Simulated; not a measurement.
# Pd3Cd3Pr3, PBE: a self-consistent calculation at fixed positions

Program: an electronic-structure code (development build), plane waves with its own PAW datasets. The cell is strained, with displaced atoms. It was generated, and needn't be a real material.

## Input

Lengths are in Å, energies in eV and positions fractional. Keys for the starting density, mixing and convergence are left out.

```yaml
crystal:
  lattice:
    - [7.755992, 0.018335, 0.00918]
    - [-3.862117, 6.693142, 0.011332]
    - [0.004827, 0.009667, 4.075994]
  atoms:
    - { symbol: Pd, position: [0.328555, 0.69077, 0.976456] }
    - { symbol: Pd, position: [0.716437, 0.334764, 0.024751] }
    - { symbol: Cd, position: [0.270418, 0.009323, 0.973998] }
    - { symbol: Cd, position: [0.742523, 0.747395, 0.989238] }
    - { symbol: Cd, position: [0.043737, 0.231393, 0.013275] }
    - { symbol: Pd, position: [0.037108, 0.949086, 0.450463] }
    - { symbol: Pr, position: [0.671426, 0.05742, 0.447035] }
    - { symbol: Pr, position: [0.374165, 0.392455, 0.466718] }
    - { symbol: Pr, position: [0.981046, 0.593054, 0.415026] }
kpoints:
  mp_grid: { grid: [3, 3, 5], shift: [0.5, 0.0, 0.0] }
magnetization:
  spin_polarized: false
scf:
  occupations: { method: fermi_dirac }
  lower_state_search: "off"
hamiltonian:
  pseudopotentials: { kind: paw }
  xc: pbe
basis:
  ecutwfc: 420
```

## Result

- Free energy: -66487.5564 eV per cell, -7387.5063 eV per atom (its zero depends on the PAW datasets)
- Energy extrapolated to zero smearing: -66486.8487 eV per cell
- Valence electrons: 153
- k-points at the start of the run: 23
- Spin: not polarised

Electrons near each atom are the smooth valence density's integral over a sphere (radii in Å: Pd 1.40, Cd 1.40, Pr 1.40). The spheres may overlap, only waves up to 11 Å⁻¹ are summed, and the values aren't ionic charges.

| Atom | Electrons |
|---|---|
| Pd 1 | 17.20 |
| Pd 2 | 17.40 |
| Cd 3 | 18.92 |
| Cd 4 | 18.80 |
| Cd 5 | 18.90 |
| Pd 6 | 17.47 |
| Pr 7 | 10.46 |
| Pr 8 | 10.39 |
| Pr 9 | 10.59 |

Long-wave Fourier components of the smooth valence density, as its integral over the cell times exp(-iG·r), in electrons:

| h k l | d, Å | Re | Im |
|---|---|---|---|
| 1 0 0 | 6.727 | 17.2 | -3.97 |
| 0 1 0 | 6.702 | 14.1 | 0.82 |
| 1 -1 0 | 6.699 | 9.60 | -6.66 |
| 0 0 1 | 4.076 | 39.9 | -10.4 |
| 1 1 0 | 3.880 | 12.6 | -18.1 |
| 2 -1 0 | 3.878 | 16.1 | -2.84 |
| 1 -2 0 | 3.864 | 10.1 | -19.7 |
| 1 0 1 | 3.493 | -2.21 | -8.58 |
| 0 1 1 | 3.490 | -7.05 | 0.17 |
| 1 -1 -1 | 3.483 | -4.24 | 5.86 |
| 1 -1 1 | 3.482 | -8.33 | 6.10 |
| 1 0 -1 | 3.479 | -12.5 | 6.00 |
| 0 1 -1 | 3.475 | 1.19 | -1.23 |
| 2 0 0 | 3.364 | -20.7 | -2.91 |

This state isn't known to be the ground state.
